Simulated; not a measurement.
# VPd2O4, r2SCAN +U: a self-consistent calculation at fixed positions

Program: an electronic-structure code (development build), plane waves with its own PAW datasets. The cell is a known structure type with other elements put in, at an estimated volume. It was generated, and needn't be a real material.

## Input

Lengths are in Å, energies in eV and positions fractional. Keys for the starting density, mixing and convergence are left out.

```yaml
crystal:
  lattice:
    - [0.0, 3.415574, 0.0]
    - [3.415574, 0.0, 0.0]
    - [1.707787, 1.707787, -5.487248]
  symmetry: { detect: false, time_reversal: true }
  atoms:
    - { symbol: V, position: [0.0, 0.0, 0.0], spin: 2.0 }
    - { symbol: Pd, position: [0.355, 0.355, 0.29], spin: 1.0 }
    - { symbol: Pd, position: [0.645, 0.645, 0.71], spin: 1.0 }
    - { symbol: O, position: [0.0, 0.5, 0.0] }
    - { symbol: O, position: [0.5, 0.0, 0.0] }
    - { symbol: O, position: [0.155, 0.155, 0.69] }
    - { symbol: O, position: [0.845, 0.845, 0.31] }
kpoints:
  mp_grid: { grid: [6, 6, 4], shift: [0.0, 0.0, 0.5] }
magnetization:
  spin_polarized: true
scf:
  occupations: { method: fermi_dirac }
  lower_state_search: "off"
hamiltonian:
  pseudopotentials: { kind: paw }
  xc: r2scan
  hubbard:
    projectors: all-electron-ortho-atomic
    sites:
      - { l: d, u_eff: 3.14, site: 0 }
      - { l: d, u_eff: 3.92, site: 1 }
      - { l: d, u_eff: 3.92, site: 2 }
    double_counting: amf
basis:
  ecutwfc: 500
```

## Result

- Free energy: -19156.6123 eV per cell, -2736.6589 eV per atom (its zero depends on the PAW datasets)
- Energy extrapolated to zero smearing: -19156.5921 eV per cell
- Valence electrons: 73
- k-points at the start of the run: 72
- Spin: collinear
- Total spin moment of the cell: about 3.1 μB

Electrons near each atom are the smooth valence density's integral over a sphere (radii in Å: V 1.40, Pd 1.40, O 0.95). The spheres may overlap, only waves up to 11 Å⁻¹ are summed, and the values aren't ionic charges. The spin moments are the program's own, from other spheres that don't overlap.

| Atom | Electrons | Spin moment, μB |
|---|---|---|
| V 1 | 16.93 | 0.00 |
| Pd 2 | 17.05 | 1.13 |
| Pd 3 | 17.05 | 1.13 |
| O 4 | 6.09 | 0.03 |
| O 5 | 6.09 | 0.03 |
| O 6 | 5.83 | 0.21 |
| O 7 | 5.83 | 0.21 |

Long-wave Fourier components of the smooth valence density, as its integral over the cell times exp(-iG·r), in electrons:

| h k l | d, Å | Re | Im |
|---|---|---|---|
| 0 0 1 | 5.487 | 10.2 | 0.00 |
| 0 1 0 | 3.261 | -1.09 | 0.00 |
| 0 1 1 | 3.261 | -1.09 | 0.00 |
| 1 0 0 | 3.261 | -1.09 | 0.00 |
| 1 0 1 | 3.261 | -1.09 | 0.00 |
| 0 0 2 | 2.744 | -8.84 | 0.00 |
| 0 1 2 | 2.497 | 17.6 | 0.00 |
| 0 1 -1 | 2.497 | 17.6 | 0.00 |
| 1 0 2 | 2.497 | 17.6 | 0.00 |
| 1 0 -1 | 2.497 | 17.6 | 0.00 |
| 1 1 1 | 2.415 | 25.7 | 0.00 |
| 1 -1 0 | 2.415 | 25.7 | 0.00 |
| 1 1 0 | 2.211 | -7.51 | -0.14 |
| 1 1 2 | 2.211 | -7.51 | 0.14 |

This state isn't known to be the ground state.
